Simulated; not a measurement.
# O3PbTi, a composed functional: a self-consistent calculation at fixed positions

Program: an electronic-structure code (development build), plane waves with its own PAW datasets. The cell matches entry 1521255 of the Crystallography Open Database, at 1.000 times its volume per atom.

## Input

Lengths are in Å, energies in eV and positions fractional. Keys for the starting density, mixing and convergence are left out.

```yaml
crystal:
  lattice:
    - [3.9039, 0.0, 0.0]
    - [0.0, 3.9039, 0.0]
    - [0.0, 0.0, 4.1348]
  atoms:
    - { symbol: O, position: [0.5, 0.0, 0.613] }
    - { symbol: O, position: [0.0, 0.5, 0.613] }
    - { symbol: O, position: [0.5, 0.5, 0.1339] }
    - { symbol: Pb, position: [0.0, 0.0, 0.0] }
    - { symbol: Ti, position: [0.5, 0.5, 0.5281], spin: 1.0 }
kpoints:
  mp_grid: { grid: [3, 3, 3], shift: [0, 0, 0] }
magnetization:
  spin_polarized: true
scf:
  occupations: { method: gaussian, width: 0.0166 }
hamiltonian:
  pseudopotentials: { kind: paw }
  xc: { preset: r2scan0, exx: 0.239 }
basis:
  ecutwfc: 500
```

## Result

The hybrid ran on the mesh above. Its free energy and density were then corrected to a 5×5×4 mesh, by adding the change that an r2SCAN run showed between the two meshes.

- Free energy: -16130.6025 eV per cell, -3226.1205 eV per atom (its zero depends on the PAW datasets)
- Valence electrons: 44
- k-points at the start of the run: 6
- Spin: collinear, with every site's spin moment under 0.01 μB

Electrons near each atom are the smooth valence density's integral over a sphere (radii in Å: O 0.95, Pb 1.40, Ti 1.40). The spheres may overlap, only waves up to 11 Å⁻¹ are summed, and the values aren't ionic charges.

| Atom | Electrons |
|---|---|
| O 1 | 5.78 |
| O 2 | 5.78 |
| O 3 | 5.87 |
| Pb 4 | 11.79 |
| Ti 5 | 12.43 |

Long-wave Fourier components of the smooth valence density, as its integral over the cell times exp(-iG·r), in electrons:

| h k l | d, Å | Re | Im |
|---|---|---|---|
| 0 0 1 | 4.135 | -3.50 | 4.41 |
| 0 1 0 | 3.904 | -4.30 | 0.00 |
| 1 0 0 | 3.904 | -4.30 | 0.00 |
| 0 1 1 | 2.839 | 10.8 | 2.05 |
| 0 1 -1 | 2.839 | 10.8 | -2.05 |
| 1 0 1 | 2.839 | 10.8 | 2.05 |
| 1 0 -1 | 2.839 | 10.8 | -2.05 |
| 1 1 0 | 2.760 | 9.15 | 0.00 |
| 1 -1 0 | 2.760 | 9.15 | 0.00 |
| 1 1 1 | 2.296 | 7.82 | -6.55 |
| 1 1 -1 | 2.296 | 7.82 | 6.55 |
| 1 -1 1 | 2.296 | 7.82 | -6.55 |
| 1 -1 -1 | 2.296 | 7.82 | 6.55 |
| 0 0 2 | 2.067 | 9.73 | -11.3 |

This state isn't known to be the ground state. A hybrid can settle in a wrong state on a partly filled d or f shell, so these values are doubtful.
